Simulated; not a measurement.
# Tl3Se3As, PBE: a self-consistent calculation at fixed positions

Program: an electronic-structure code (development build), plane waves with its own PAW datasets. The cell is strained, with displaced atoms. It was generated, and needn't be a real material.

## Input

Lengths are in Å, energies in eV and positions fractional. Keys for the starting density, mixing and convergence are left out.

```yaml
crystal:
  lattice:
    - [4.50827, 2.803188, 2.399926]
    - [-4.701792, 2.986771, 2.5826]
    - [0.062226, -5.600434, 2.26289]
  atoms:
    - { symbol: Tl, position: [0.204325, 0.207439, 0.617272] }
    - { symbol: Tl, position: [0.596431, 0.206753, 0.177041] }
    - { symbol: Tl, position: [0.186417, 0.561305, 0.195525] }
    - { symbol: Se, position: [0.670089, 0.654715, 0.02654] }
    - { symbol: Se, position: [0.035017, 0.671938, 0.646642] }
    - { symbol: Se, position: [0.632113, 0.030551, 0.655726] }
    - { symbol: As, position: [0.736155, 0.77561, 0.740101] }
kpoints:
  mp_grid: { grid: [4, 3, 4], shift: [0.0, 0.5, 0.5] }
magnetization:
  spin_polarized: false
scf:
  occupations: { method: fermi_dirac }
  lower_state_search: "off"
hamiltonian:
  pseudopotentials: { kind: paw }
  xc: pbe
basis:
  ecutwfc: 420
```

## Result

- Free energy: -55593.4938 eV per cell, -7941.9277 eV per atom (its zero depends on the PAW datasets)
- Energy extrapolated to zero smearing: -55593.4639 eV per cell
- Valence electrons: 102
- k-points at the start of the run: 24
- Spin: not polarised

Electrons near each atom are the smooth valence density's integral over a sphere (radii in Å: Tl 1.40, Se 1.40, As 1.40). The spheres may overlap, only waves up to 11 Å⁻¹ are summed, and the values aren't ionic charges.

| Atom | Electrons |
|---|---|
| Tl 1 | 11.22 |
| Tl 2 | 11.20 |
| Tl 3 | 11.21 |
| Se 4 | 15.15 |
| Se 5 | 15.23 |
| Se 6 | 15.61 |
| As 7 | 15.23 |

Long-wave Fourier components of the smooth valence density, as the integral over the cell of the density times exp(-iG·r), in electrons:

| h k l | d, Å | Re | Im |
|---|---|---|---|
| 0 1 0 | 5.592 | -2.85 | 18.0 |
| 0 0 1 | 5.368 | -2.88 | 21.2 |
| 1 0 0 | 5.336 | -5.14 | 18.7 |
| 0 1 -1 | 4.899 | 1.39 | -8.65 |
| 1 0 -1 | 4.740 | -0.08 | 5.05 |
| 1 -1 0 | 4.600 | 1.21 | 0.41 |
| 1 1 -1 | 3.744 | 9.97 | 11.2 |
| 1 -1 -1 | 3.499 | 11.4 | -10.9 |
| 1 -1 1 | 3.487 | 9.57 | 10.3 |
| 1 1 0 | 3.391 | -29.4 | 22.6 |
| 0 1 1 | 3.302 | -26.6 | 20.9 |
| 1 0 1 | 3.242 | -22.8 | 17.5 |
| 0 2 -1 | 2.980 | -2.33 | 5.43 |
| 0 1 -2 | 2.878 | -7.42 | 0.78 |

This state isn't known to be the ground state.
